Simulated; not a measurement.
# Ge4LaBe4, r2SCAN: a self-consistent calculation at fixed positions

Program: an electronic-structure code (development build), plane waves with its own PAW datasets. The cell is a crystal's, with a point defect. It was generated, and needn't be a real material.

## Input

Lengths are in Å, energies in eV and positions fractional. Keys for the starting density, mixing and convergence are left out.

```yaml
crystal:
  lattice:
    - [4.05491, 0.109795, 0.029826]
    - [0.109795, 4.306375, -0.011652]
    - [0.073601, -0.028752, 10.069262]
  atoms:
    - { symbol: Ge, position: [0.247234, 0.221104, 0.360156] }
    - { symbol: Ge, position: [0.761426, 0.737599, 0.63282] }
    - { symbol: La, position: [0.218731, 0.256195, 0.749995] }
    - { symbol: Be, position: [0.243988, 0.235407, 0.109706] }
    - { symbol: Be, position: [0.742911, 0.750013, 0.908835] }
    - { symbol: Ge, position: [0.773483, 0.247449, 0.994314] }
    - { symbol: Ge, position: [0.25156, 0.754777, 0.004184] }
    - { symbol: Be, position: [0.760389, 0.235198, 0.504555] }
    - { symbol: Be, position: [0.280039, 0.727381, 0.498507] }
kpoints:
  mp_grid: { grid: [5, 4, 2], shift: [0.5, 0.5, 0.5] }
magnetization:
  spin_polarized: false
scf:
  occupations: { method: fermi_dirac }
  lower_state_search: "off"
hamiltonian:
  pseudopotentials: { kind: paw }
  xc: r2scan
basis:
  ecutwfc: 500
```

## Result

- Free energy: -23848.4694 eV per cell, -2649.8299 eV per atom (its zero depends on the PAW datasets)
- Energy extrapolated to zero smearing: -23848.4094 eV per cell
- Valence electrons: 75
- k-points at the start of the run: 20
- Spin: not polarised

Electrons near each atom are the smooth valence density's integral over a sphere (radii in Å: Ge 1.40, La 1.40, Be 1.31). The spheres may overlap, only waves up to 11 Å⁻¹ are summed, and the values aren't ionic charges.

| Atom | Electrons |
|---|---|
| Ge 1 | 12.75 |
| Ge 2 | 13.07 |
| La 3 | 8.21 |
| Be 4 | 1.84 |
| Be 5 | 2.06 |
| Ge 6 | 13.11 |
| Ge 7 | 13.09 |
| Be 8 | 1.63 |
| Be 9 | 1.62 |

Long-wave Fourier components of the smooth valence density, as its integral over the cell times exp(-iG·r), in electrons:

| h k l | d, Å | Re | Im |
|---|---|---|---|
| 0 0 1 | 10.068 | 8.57 | 9.42 |
| 0 0 2 | 5.034 | 16.4 | -0.05 |
| 0 1 0 | 4.302 | 1.48 | -6.08 |
| 1 0 0 | 4.051 | 3.61 | -5.85 |
| 0 1 -1 | 3.965 | 11.1 | 2.09 |
| 0 1 1 | 3.947 | -11.2 | -2.86 |
| 1 0 1 | 3.777 | -11.8 | 1.16 |
| 1 0 -1 | 3.739 | 13.7 | -1.94 |
| 0 0 3 | 3.356 | 35.9 | -3.04 |
| 0 1 -2 | 3.280 | -19.4 | 2.97 |
| 0 1 2 | 3.260 | 20.2 | 7.95 |
| 1 0 2 | 3.179 | 17.6 | 4.58 |
| 1 0 -2 | 3.133 | -16.9 | 5.43 |
| 1 1 0 | 3.030 | -3.83 | -4.43 |

This state isn't known to be the ground state.
